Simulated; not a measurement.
# O2N2C2H8, r2SCAN: a self-consistent calculation at fixed positions

Program: an electronic-structure code (development build), plane waves with its own PAW datasets. The system is an isolated atom, molecule or cluster in a periodic box.

## Input

Lengths are in Å, energies in eV and positions fractional. Keys for the starting density, mixing and convergence are left out.

```yaml
crystal:
  lattice:
    - [15.299704, 0.0, 0.0]
    - [0.0, 15.100945, 0.0]
    - [0.0, 0.0, 16.140762]
  atoms:
    - { symbol: O, position: [0.440785828, 0.477630871, 0.412905895] }
    - { symbol: "N", position: [0.501835151, 0.541035435, 0.433290675] }
    - { symbol: O, position: [0.565724023, 0.542193323, 0.373583698] }
    - { symbol: "N", position: [0.539092951, 0.526191672, 0.511299969] }
    - { symbol: C, position: [0.566269076, 0.434041899, 0.519484744] }
    - { symbol: C, position: [0.470743821, 0.543268554, 0.575225754] }
    - { symbol: H, position: [0.385524211, 0.496639483, 0.435506543] }
    - { symbol: H, position: [0.585630992, 0.482297294, 0.365435436] }
    - { symbol: H, position: [0.614475789, 0.418753167, 0.475010871] }
    - { symbol: H, position: [0.597156621, 0.425983642, 0.5807127] }
    - { symbol: H, position: [0.511632663, 0.390598494, 0.516856184] }
    - { symbol: H, position: [0.418866914, 0.497617666, 0.564205492] }
    - { symbol: H, position: [0.449592515, 0.609401506, 0.569965128] }
    - { symbol: H, position: [0.499430642, 0.532436397, 0.634564564] }
kpoints:
  mp_grid: { grid: [1, 1, 1], shift: [0.0, 0.0, 0.0] }
magnetization:
  spin_polarized: false
scf:
  occupations: { method: fixed }
  lower_state_search: "off"
hamiltonian:
  pseudopotentials: { kind: paw }
  xc: r2scan
basis:
  ecutwfc: 500
```

## Result

- Free energy: -2533.5868 eV per cell, -180.9705 eV per atom (its zero depends on the PAW datasets)
- Valence electrons: 38
- k-points at the start of the run: 1
- Spin: not polarised

Electrons near each atom are the smooth valence density's integral over a sphere (radii in Å: O 0.95, N 1.02, C 1.06, H 0.66). The spheres may overlap, only waves up to 11 Å⁻¹ are summed, and the values aren't ionic charges.

| Atom | Electrons |
|---|---|
| O 1 | 6.03 |
| N 2 | 5.82 |
| O 3 | 6.01 |
| N 4 | 5.58 |
| C 5 | 4.80 |
| C 6 | 4.76 |
| H 7 | 1.06 |
| H 8 | 1.07 |
| H 9 | 0.93 |
| H 10 | 0.87 |
| H 11 | 0.92 |
| H 12 | 0.92 |
| H 13 | 0.93 |
| H 14 | 0.91 |

Long-wave Fourier components of the smooth valence density, as its integral over the cell times exp(-iG·r), in electrons:

| h k l | d, Å | Re | Im |
|---|---|---|---|
| 0 0 1 | 16.141 | -32.8 | -5.98 |
| 1 0 0 | 15.300 | -35.0 | 2.77 |
| 0 1 0 | 15.101 | -35.6 | 1.54 |
| 1 0 1 | 11.104 | 31.1 | 3.07 |
| 1 0 -1 | 11.104 | 29.4 | -7.67 |
| 0 1 1 | 11.027 | 31.3 | 4.98 |
| 0 1 -1 | 11.027 | 30.1 | -6.81 |
| 1 1 0 | 10.748 | 33.2 | -4.13 |
| 1 -1 0 | 10.748 | 32.4 | -0.74 |
| 1 1 1 | 8.946 | -30.2 | -1.31 |
| 1 1 -1 | 8.946 | -27.5 | 7.49 |
| 1 -1 1 | 8.946 | -28.0 | -5.29 |
| 1 -1 -1 | 8.946 | -27.5 | 7.10 |
| 0 0 2 | 8.070 | 20.0 | 8.38 |

This state isn't known to be the ground state.
